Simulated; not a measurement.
# O6Ag4La4Ti, a composed functional: a self-consistent calculation at fixed positions

Program: an electronic-structure code (development build), plane waves with its own PAW datasets. The system is an isolated atom, molecule or cluster in a periodic box.

## Input

Lengths are in Å, energies in eV and positions fractional. Keys for the starting density, mixing and convergence are left out.

```yaml
crystal:
  lattice:
    - [13.684855, 0.0, 0.0]
    - [0.0, 13.684855, 0.0]
    - [0.0, 0.0, 13.684855]
  atoms:
    - { symbol: O, position: [0.365933174, 0.5, 0.466752164] }
    - { symbol: Ag, position: [0.365933174, 0.365933174, 0.636221134] }
    - { symbol: La, position: [0.365933174, 0.365933174, 0.341550313] }
    - { symbol: Ag, position: [0.365933174, 0.634066826, 0.636221134] }
    - { symbol: La, position: [0.365933174, 0.634066826, 0.341550313] }
    - { symbol: O, position: [0.5, 0.365933174, 0.466752164] }
    - { symbol: O, position: [0.634066826, 0.5, 0.466752164] }
    - { symbol: Ag, position: [0.634066826, 0.365933174, 0.636221134] }
    - { symbol: La, position: [0.634066826, 0.365933174, 0.341550313] }
    - { symbol: Ti, position: [0.5, 0.5, 0.5], spin: 1 }
    - { symbol: O, position: [0.5, 0.5, 0.310962304] }
    - { symbol: O, position: [0.5, 0.5, 0.621592086] }
    - { symbol: O, position: [0.5, 0.634066826, 0.466752164] }
    - { symbol: Ag, position: [0.634066826, 0.634066826, 0.636221134] }
    - { symbol: La, position: [0.634066826, 0.634066826, 0.341550313] }
kpoints:
  mp_grid: { grid: [1, 1, 1], shift: [0.0, 0.0, 0.0] }
magnetization:
  spin_polarized: true
scf:
  occupations: { method: cold, width: 0.0165 }
hamiltonian:
  pseudopotentials: { kind: paw }
  xc: { exchange: { b88: 0.73, rpw86: 0.27 }, correlation: pbesol }
basis:
  ecutwfc: 420
```

## Result

- Free energy: -61614.6191 eV per cell, -4107.6413 eV per atom (its zero depends on the PAW datasets)
- Energy extrapolated to zero smearing: -61614.6191 eV per cell
- Valence electrons: 168
- k-points at the start of the run: 1
- Spin: collinear
- Total spin moment of the cell: about 6.0 μB

Electrons near each atom are the smooth valence density's integral over a sphere (radii in Å: O 0.95, Ag 1.40, La 1.40, Ti 1.40). The spheres may overlap, only waves up to 11 Å⁻¹ are summed, and the values aren't ionic charges. The spin moments are the program's own, from other spheres that don't overlap.

| Atom | Electrons | Spin moment, μB |
|---|---|---|
| O 1 | 5.64 | 0.03 |
| Ag 2 | 17.79 | 0.07 |
| La 3 | 8.17 | 0.23 |
| Ag 4 | 17.79 | 0.07 |
| La 5 | 8.17 | 0.23 |
| O 6 | 5.64 | 0.03 |
| O 7 | 5.64 | 0.03 |
| Ag 8 | 17.79 | 0.07 |
| La 9 | 8.17 | 0.23 |
| Ti 10 | 13.04 | 0.03 |
| O 11 | 5.54 | 0.03 |
| O 12 | 5.70 | 0.07 |
| O 13 | 5.64 | 0.03 |
| Ag 14 | 17.79 | 0.07 |
| La 15 | 8.17 | 0.23 |

Long-wave Fourier components of the smooth valence density, as its integral over the cell times exp(-iG·r), in electrons:

| h k l | d, Å | Re | Im |
|---|---|---|---|
| 0 0 1 | 13.685 | -113 | 16.2 |
| 0 1 0 | 13.685 | -121 | 0.00 |
| 1 0 0 | 13.685 | -121 | 0.00 |
| 0 1 1 | 9.677 | 82.9 | -9.45 |
| 0 1 -1 | 9.677 | 82.9 | 9.45 |
| 1 0 1 | 9.677 | 82.9 | -9.45 |
| 1 0 -1 | 9.677 | 82.9 | 9.45 |
| 1 1 0 | 9.677 | 88.4 | 0.00 |
| 1 -1 0 | 9.677 | 88.4 | 0.00 |
| 1 1 1 | 7.901 | -62.1 | 5.46 |
| 1 1 -1 | 7.901 | -62.1 | -5.46 |
| 1 -1 1 | 7.901 | -62.1 | 5.46 |
| 1 -1 -1 | 7.901 | -62.1 | -5.46 |
| 0 0 2 | 6.842 | 4.16 | -30.2 |

A later search on this cell and these settings reached a state 3.6 meV per atom lower, so the state above isn't the ground state.
